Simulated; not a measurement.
# CaV2W2, r2SCAN with spin-orbit coupling: a self-consistent calculation at fixed positions

Program: an electronic-structure code (development build), plane waves with its own PAW datasets. The cell is a known structure type with other elements put in, at an estimated volume. It was generated, and needn't be a real material.

## Input

Lengths are in Å, energies in eV and positions fractional. Keys for the starting density, mixing and convergence are left out.

```yaml
crystal:
  lattice:
    - [4.088991, 0.0, 0.0]
    - [-2.044496, 3.541175, 0.0]
    - [0.0, 0.0, 7.027338]
  atoms:
    - { symbol: Ca, position: [0.0, 0.0, 0.0] }
    - { symbol: V, position: [0.3333, 0.6667, 0.6293], spin: 2, spin_axis: [0.0, 0.0, 1.0] }
    - { symbol: V, position: [0.6667, 0.3333, 0.3707], spin: -2, spin_axis: [0.0, 0.0, 1.0] }
    - { symbol: W, position: [0.3333, 0.6667, 0.26217], spin: 1, spin_axis: [0.0, 0.0, 1.0] }
    - { symbol: W, position: [0.6667, 0.3333, 0.73783], spin: -1, spin_axis: [0.0, 0.0, 1.0] }
kpoints:
  mp_grid: { grid: [5, 5, 3], shift: [0.0, 0.0, 0.0] }
magnetization:
  noncollinear: true
  spin_orbit: true
scf:
  occupations: { method: fermi_dirac, width: 0.0649 }
hamiltonian:
  pseudopotentials: { kind: paw_fr }
  xc: r2scan
basis:
  ecutwfc: 500
```

## Result

- Free energy: -28392.9556 eV per cell, -5678.5911 eV per atom (its zero depends on the PAW datasets)
- Energy extrapolated to zero smearing: -28392.9201 eV per cell
- Valence electrons: 64
- k-points at the start of the run: 40
- Spin: spinor wavefunctions, with every site's spin moment under 0.01 μB

Electrons near each atom are the smooth valence density's integral over a sphere (radii in Å: Ca 1.40, V 1.40, W 1.40). The spheres may overlap, only waves up to 11 Å⁻¹ are summed, and the values aren't ionic charges.

| Atom | Electrons |
|---|---|
| Ca 1 | 8.64 |
| V 2 | 12.47 |
| V 3 | 12.47 |
| W 4 | 12.66 |
| W 5 | 12.66 |

Long-wave Fourier components of the smooth valence density, as its integral over the cell times exp(-iG·r), in electrons:

| h k l | d, Å | Re | Im |
|---|---|---|---|
| 0 0 1 | 7.027 | -9.54 | 0.00 |
| 0 1 0 | 3.541 | -11.6 | 0.00 |
| 1 0 0 | 3.541 | -11.6 | 0.00 |
| 1 -1 0 | 3.541 | -11.7 | 0.00 |
| 0 0 2 | 3.514 | -11.7 | 0.00 |
| 0 1 1 | 3.162 | 15.0 | 0.00 |
| 0 1 -1 | 3.162 | 9.83 | 0.00 |
| 1 0 1 | 3.162 | 9.83 | 0.00 |
| 1 0 -1 | 3.162 | 15.0 | 0.00 |
| 1 -1 1 | 3.162 | 15.0 | 0.00 |
| 1 -1 -1 | 3.162 | 9.84 | 0.00 |
| 0 1 2 | 2.494 | 21.4 | 0.00 |
| 0 1 -2 | 2.494 | 0.24 | 0.00 |
| 1 0 2 | 2.494 | 0.24 | 0.00 |

This state isn't known to be the ground state.
